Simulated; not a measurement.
# Cs2F6Ni, r2SCAN0: a self-consistent calculation at fixed positions

Program: an electronic-structure code (development build), plane waves with its own PAW datasets. The cell is a known structure type with other elements put in, at an estimated volume. It was generated, and needn't be a real material.

## Input

Lengths are in Å, energies in eV and positions fractional. Keys for the starting density, mixing and convergence are left out.

```yaml
crystal:
  lattice:
    - [0.0, 4.509696, 4.509696]
    - [4.509696, 0.0, 4.509696]
    - [4.509696, 4.509696, 0.0]
  atoms:
    - { symbol: Cs, position: [0.25, 0.25, 0.25] }
    - { symbol: Cs, position: [0.75, 0.75, 0.75] }
    - { symbol: F, position: [0.805, 0.195, 0.195] }
    - { symbol: F, position: [0.195, 0.805, 0.195] }
    - { symbol: F, position: [0.195, 0.805, 0.805] }
    - { symbol: F, position: [0.805, 0.195, 0.805] }
    - { symbol: F, position: [0.195, 0.195, 0.805] }
    - { symbol: F, position: [0.805, 0.805, 0.195] }
    - { symbol: Ni, position: [0.0, 0.0, 0.0] }
kpoints:
  mp_grid: { grid: [2, 2, 2], shift: [0, 0, 0] }
magnetization:
  spin_polarized: false
scf:
  occupations: { method: methfessel_paxton, width: 0.0543 }
hamiltonian:
  pseudopotentials: { kind: paw }
  xc: r2scan0
basis:
  ecutwfc: 500
```

## Result

The hybrid ran on the mesh above. Its free energy and density were then corrected to a 4×4×4 mesh, by adding the change that an r2SCAN run showed between the two meshes.

- Free energy: -22075.6852 eV per cell, -2452.8539 eV per atom (its zero depends on the PAW datasets)
- Valence electrons: 78
- k-points at the start of the run: 3
- Spin: not polarised

Electrons near each atom are the smooth valence density's integral over a sphere (radii in Å: Cs 1.40, F 0.96, Ni 1.38). The spheres may overlap, only waves up to 11 Å⁻¹ are summed, and the values aren't ionic charges.

| Atom | Electrons |
|---|---|
| Cs 1 | 6.68 |
| Cs 2 | 6.68 |
| F 3 | 6.75 |
| F 4 | 6.75 |
| F 5 | 6.75 |
| F 6 | 6.75 |
| F 7 | 6.75 |
| F 8 | 6.75 |
| Ni 9 | 20.16 |

Long-wave Fourier components of the smooth valence density, as its integral over the cell times exp(-iG·r), in electrons:

| h k l | d, Å | Re | Im |
|---|---|---|---|
| 0 0 1 | 5.207 | 29.1 | 0.00 |
| 0 1 0 | 5.207 | 29.1 | 0.00 |
| 1 0 0 | 5.207 | 29.1 | 0.00 |
| 1 1 1 | 5.207 | 29.1 | 0.00 |
| 0 1 1 | 4.510 | 20.3 | 0.00 |
| 1 0 1 | 4.510 | 20.3 | 0.00 |
| 1 1 0 | 4.510 | 20.3 | 0.00 |
| 0 1 -1 | 3.189 | 14.1 | 0.00 |
| 1 0 -1 | 3.189 | 14.1 | 0.00 |
| 1 1 2 | 3.189 | 14.1 | 0.00 |
| 1 2 1 | 3.189 | 14.1 | 0.00 |
| 1 -1 0 | 3.189 | 14.1 | 0.00 |
| 2 1 1 | 3.189 | 14.1 | 0.00 |
| 0 1 2 | 2.719 | 10.6 | 0.00 |

This state isn't known to be the ground state.
